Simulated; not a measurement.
# AuDy2Si4Al6, r2SCAN: a self-consistent calculation at fixed positions

Program: an electronic-structure code (development build), plane waves with its own PAW datasets. The cell matches entry 4312600 of the Crystallography Open Database, at 1.042 times its volume per atom.

## Input

Lengths are in Å, energies in eV and positions fractional. Keys for the starting density, mixing and convergence are left out.

```yaml
crystal:
  lattice:
    - [4.247348, 0.0, 0.0]
    - [-2.123674, 3.678318, 0.0]
    - [-2.123674, 1.226106, 16.991693]
  atoms:
    - { symbol: Au, position: [0.0, 0.0, 0.0] }
    - { symbol: Dy, position: [0.43427, 0.56573, 0.30291] }
    - { symbol: Dy, position: [0.56573, 0.43427, 0.69709] }
    - { symbol: Si, position: [0.135, 0.865, 0.405] }
    - { symbol: Si, position: [0.865, 0.135, 0.595] }
    - { symbol: Si, position: [0.73423, 0.26577, 0.20259] }
    - { symbol: Si, position: [0.26577, 0.73423, 0.79741] }
    - { symbol: Al, position: [0.68283, 0.31717, 0.04839] }
    - { symbol: Al, position: [0.31717, 0.68283, 0.95161] }
    - { symbol: Al, position: [0.0517, 0.9483, 0.1551] }
    - { symbol: Al, position: [0.9483, 0.0517, 0.8449] }
    - { symbol: Al, position: [0.81459, 0.18541, 0.44367] }
    - { symbol: Al, position: [0.18541, 0.81459, 0.55633] }
kpoints:
  mp_grid: { grid: [5, 5, 1], shift: [0.0, 0.0, 0.5] }
magnetization:
  spin_polarized: false
scf:
  occupations: { method: fermi_dirac }
  lower_state_search: standard
hamiltonian:
  pseudopotentials: { kind: paw }
  xc: r2scan
basis:
  ecutwfc: 500
```

## Result

- Free energy: -40194.9415 eV per cell, -3091.9186 eV per atom (its zero depends on the PAW datasets)
- Energy extrapolated to zero smearing: -40194.5961 eV per cell
- Valence electrons: 93
- k-points at the start of the run: 9
- Spin: not polarised

Electrons near each atom are the smooth valence density's integral over a sphere (radii in Å: Au 1.40, Dy 1.40, Si 1.40, Al 1.40). The spheres may overlap, only waves up to 11 Å⁻¹ are summed, and the values aren't ionic charges.

| Atom | Electrons |
|---|---|
| Au 1 | 18.25 |
| Dy 2 | 17.83 |
| Dy 3 | 17.83 |
| Si 4 | 3.48 |
| Si 5 | 3.48 |
| Si 6 | 3.43 |
| Si 7 | 3.43 |
| Al 8 | 2.17 |
| Al 9 | 2.17 |
| Al 10 | 2.05 |
| Al 11 | 2.05 |
| Al 12 | 2.10 |
| Al 13 | 2.10 |

Long-wave Fourier components of the smooth valence density, as its integral over the cell times exp(-iG·r), in electrons:

| h k l | d, Å | Re | Im |
|---|---|---|---|
| 0 0 1 | 16.992 | 5.06 | 0.00 |
| 0 0 2 | 8.496 | -8.67 | 0.00 |
| 0 0 3 | 5.664 | 38.7 | 0.00 |
| 0 0 4 | 4.248 | 20.0 | 0.00 |
| 1 0 0 | 3.669 | -8.77 | 0.00 |
| 0 1 0 | 3.669 | -8.77 | 0.00 |
| 1 -1 -1 | 3.669 | -8.79 | 0.00 |
| 1 0 -1 | 3.641 | 27.9 | 0.00 |
| 0 1 1 | 3.641 | 27.9 | 0.00 |
| 1 -1 0 | 3.641 | 27.9 | 0.00 |
| 0 1 -1 | 3.534 | 11.1 | 0.00 |
| 1 0 1 | 3.534 | 11.1 | 0.00 |
| 1 -1 -2 | 3.534 | 11.1 | 0.00 |
| 1 0 -2 | 3.460 | 23.2 | 0.00 |

This state isn't known to be the ground state.
